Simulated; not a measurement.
# Cs2Sb2O4, PBE: a self-consistent calculation at fixed positions

Program: an electronic-structure code (development build), plane waves with its own PAW datasets. The cell is strained, with displaced atoms. It was generated, and needn't be a real material.

## Input

Lengths are in Å, energies in eV and positions fractional. Keys for the starting density, mixing and convergence are left out.

```yaml
crystal:
  lattice:
    - [4.152778, 4.897254, 0.130524]
    - [3.92692, -4.709996, 0.008113]
    - [2.857505, 0.008804, -4.629902]
  atoms:
    - { symbol: Cs, position: [0.632839, 0.323911, 0.750035] }
    - { symbol: Cs, position: [0.359456, 0.635744, 0.282119] }
    - { symbol: Sb, position: [0.043349, 0.901282, 0.780377] }
    - { symbol: Sb, position: [0.909804, 0.078186, 0.282545] }
    - { symbol: O, position: [0.800965, 0.876264, 0.72884] }
    - { symbol: O, position: [0.164967, 0.225823, 0.760743] }
    - { symbol: O, position: [0.17577, 0.115305, 0.28839] }
    - { symbol: O, position: [0.897265, 0.789767, 0.197] }
kpoints:
  mp_grid: { grid: [3, 4, 4], shift: [0.5, 0.5, 0.5] }
magnetization:
  spin_polarized: false
scf:
  occupations: { method: fermi_dirac }
  lower_state_search: "off"
hamiltonian:
  pseudopotentials: { kind: paw }
  xc: pbe
basis:
  ecutwfc: 420
```

## Result

- Free energy: -26578.4923 eV per cell, -3322.3115 eV per atom (its zero depends on the PAW datasets)
- Energy extrapolated to zero smearing: -26578.4923 eV per cell
- Valence electrons: 72
- k-points at the start of the run: 24
- Spin: not polarised

Electrons near each atom are the smooth valence density's integral over a sphere (radii in Å: Cs 1.40, Sb 1.40, O 0.95). The spheres may overlap, only waves up to 11 Å⁻¹ are summed, and the values aren't ionic charges.

| Atom | Electrons |
|---|---|
| Cs 1 | 6.71 |
| Cs 2 | 6.72 |
| Sb 3 | 14.41 |
| Sb 4 | 14.06 |
| O 5 | 5.99 |
| O 6 | 5.67 |
| O 7 | 5.90 |
| O 8 | 5.78 |

Long-wave Fourier components of the smooth valence density, as the integral over the cell of the density times exp(-iG·r), in electrons:

| h k l | d, Å | Re | Im |
|---|---|---|---|
| 1 0 0 | 5.770 | 26.0 | 1.79 |
| 0 1 0 | 5.489 | 24.4 | 0.54 |
| 1 -1 0 | 4.799 | 29.2 | 0.43 |
| 1 0 1 | 4.696 | 0.60 | -0.60 |
| 0 0 1 | 4.677 | -1.12 | 0.60 |
| 0 1 1 | 4.645 | -0.50 | 3.02 |
| 1 1 1 | 3.899 | -7.00 | -1.34 |
| 1 1 0 | 3.471 | 17.4 | 6.28 |
| 1 -1 -1 | 3.391 | -13.9 | -5.89 |
| 1 -1 1 | 3.310 | 13.9 | -3.13 |
| 2 0 1 | 3.085 | 23.1 | -1.73 |
| 1 0 -1 | 3.070 | 0.27 | 0.77 |
| 0 1 -1 | 2.995 | 1.21 | 3.33 |
| 0 2 1 | 2.970 | -28.2 | 0.33 |

This state isn't known to be the ground state.
